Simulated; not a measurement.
# Fe3InSn2Ba2Zn2, PBE: a self-consistent calculation at fixed positions

Program: an electronic-structure code (development build), plane waves with its own PAW datasets. The cell is a stack of two films. It was generated, and needn't be a real material.

## Input

Lengths are in Å, energies in eV and positions fractional. Keys for the starting density, mixing and convergence are left out.

```yaml
crystal:
  lattice:
    - [4.397571, -0.047427, 0.047193]
    - [2.239857, -3.82786, 0.067629]
    - [0.162097, -0.17464, 15.364313]
  atoms:
    - { symbol: Fe, position: [0.318277, 0.132661, 0.073007] }
    - { symbol: In, position: [0.988789, 0.803652, 0.167492] }
    - { symbol: Fe, position: [0.660082, 0.458814, 0.11599] }
    - { symbol: Fe, position: [0.985985, 0.787459, 0.023619] }
    - { symbol: Sn, position: [0.011166, 0.879844, 0.697189] }
    - { symbol: Sn, position: [0.346383, 0.212857, 0.321597] }
    - { symbol: Ba, position: [0.676713, 0.553887, 0.509086] }
    - { symbol: Ba, position: [0.678992, 0.548024, 0.882901] }
    - { symbol: Zn, position: [0.01127, 0.88484, 0.324467] }
    - { symbol: Zn, position: [0.339542, 0.215086, 0.696107] }
kpoints:
  mp_grid: { grid: [5, 5, 2], shift: [0.0, 0.5, 0.0] }
magnetization:
  spin_polarized: false
scf:
  occupations: { method: fermi_dirac, width: 0.0113 }
  lower_state_search: "off"
hamiltonian:
  pseudopotentials: { kind: paw }
  xc: pbe
basis:
  ecutwfc: 420
```

## Result

- Free energy: -49620.5142 eV per cell, -4962.0514 eV per atom (its zero depends on the PAW datasets)
- Energy extrapolated to zero smearing: -49620.5092 eV per cell
- Valence electrons: 133
- k-points at the start of the run: 26
- Spin: not polarised

Electrons near each atom are the smooth valence density's integral over a sphere (radii in Å: Fe 1.40, In 1.40, Sn 1.40, Ba 1.40, Zn 1.40). The spheres may overlap, only waves up to 11 Å⁻¹ are summed, and the values aren't ionic charges.

| Atom | Electrons |
|---|---|
| Fe 1 | 15.44 |
| In 2 | 11.87 |
| Fe 3 | 15.49 |
| Fe 4 | 15.66 |
| Sn 5 | 12.42 |
| Sn 6 | 12.36 |
| Ba 7 | 7.34 |
| Ba 8 | 7.37 |
| Zn 9 | 11.56 |
| Zn 10 | 11.40 |

Long-wave Fourier components of the smooth valence density, as its integral over the cell times exp(-iG·r), in electrons:

| h k l | d, Å | Re | Im |
|---|---|---|---|
| 0 0 1 | 15.359 | 25.7 | -22.7 |
| 0 0 2 | 7.679 | -5.09 | -30.3 |
| 0 0 3 | 5.120 | 26.5 | -32.4 |
| 1 1 0 | 3.841 | -0.04 | 17.8 |
| 0 0 4 | 3.840 | -10.3 | -14.5 |
| 0 1 0 | 3.803 | 11.4 | 5.64 |
| 1 0 0 | 3.772 | 13.9 | -7.60 |
| 1 1 1 | 3.753 | 4.85 | -1.64 |
| 0 1 1 | 3.711 | -1.87 | 5.55 |
| 1 1 -1 | 3.701 | -4.67 | 3.38 |
| 0 1 -1 | 3.672 | -4.42 | 8.65 |
| 1 0 1 | 3.668 | 4.42 | 1.34 |
| 1 0 -1 | 3.657 | 4.19 | 7.81 |
| 1 1 2 | 3.477 | -1.34 | -14.1 |

This state isn't known to be the ground state.
